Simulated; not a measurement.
# Na2O4Cu2, r2SCAN +U: a self-consistent calculation at fixed positions

Program: an electronic-structure code (development build), plane waves with its own PAW datasets. The cell matches entry 1529687 of the Crystallography Open Database, at 0.965 times its volume per atom.

## Input

Lengths are in Å, energies in eV and positions fractional. Keys for the starting density, mixing and convergence are left out.

```yaml
crystal:
  lattice:
    - [6.2768785, 2.71525003, 0.0]
    - [3.13843925, -1.35762502, 0.0]
    - [3.08528858, 0.0, -5.18240761]
  atoms:
    - { symbol: Na, position: [0.25, 0.5, 0.5] }
    - { symbol: Na, position: [0.75, 0.5, 0.5] }
    - { symbol: O, position: [0.1667, 0.3334, 0.2227] }
    - { symbol: O, position: [0.6667, 0.3334, 0.2227] }
    - { symbol: O, position: [0.3333, 0.6666, 0.7773] }
    - { symbol: O, position: [0.8333, 0.6666, 0.7773] }
    - { symbol: Cu, position: [0.0, 0.0, 0.0] }
    - { symbol: Cu, position: [0.5, 0.0, 0.0] }
kpoints:
  mp_grid: { grid: [4, 7, 4], shift: [0.0, 0.5, 0.0] }
magnetization:
  spin_polarized: true
scf:
  occupations: { method: fermi_dirac }
hamiltonian:
  pseudopotentials: { kind: paw }
  xc: r2scan
  hubbard: { projectors: atomic, sites: [{ species: Cu, l: d, u_eff: 3.41 }] }
basis:
  ecutwfc: 500
```

## Result

- Free energy: -18511.3043 eV per cell, -2313.9130 eV per atom (its zero depends on the PAW datasets)
- Energy extrapolated to zero smearing: -18511.3036 eV per cell
- Valence electrons: 80
- k-points at the start of the run: 58
- Spin: collinear, with every site's spin moment under 0.01 μB

Electrons near each atom are the smooth valence density's integral over a sphere (radii in Å: Na 1.40, O 0.95, Cu 1.40). The spheres may overlap, only waves up to 11 Å⁻¹ are summed, and the values aren't ionic charges.

| Atom | Electrons |
|---|---|
| Na 1 | 8.50 |
| Na 2 | 8.50 |
| O 3 | 5.70 |
| O 4 | 5.70 |
| O 5 | 5.70 |
| O 6 | 5.70 |
| Cu 7 | 19.99 |
| Cu 8 | 19.99 |

Long-wave Fourier components of the smooth valence density, as its integral over the cell times exp(-iG·r), in electrons:

| h k l | d, Å | Re | Im |
|---|---|---|---|
| 0 0 1 | 5.182 | 22.0 | 0.00 |
| 2 1 1 | 3.138 | 29.8 | 0.00 |
| 2 1 0 | 2.697 | 31.7 | 0.00 |
| 2 1 2 | 2.672 | 52.2 | 0.00 |
| 0 0 2 | 2.591 | 24.0 | 0.00 |
| 0 1 0 | 2.425 | 6.20 | 0.00 |
| 2 0 0 | 2.425 | 6.20 | 0.00 |
| 0 1 1 | 2.421 | 23.7 | 0.00 |
| 2 0 1 | 2.421 | 23.7 | 0.00 |
| 0 1 -1 | 2.025 | 43.4 | 0.00 |
| 2 0 -1 | 2.025 | 43.4 | 0.00 |
| 2 0 2 | 2.017 | 14.4 | 0.00 |
| 0 1 2 | 2.017 | 14.4 | 0.00 |
| 2 1 -1 | 2.008 | 0.79 | 0.00 |

This state isn't known to be the ground state.
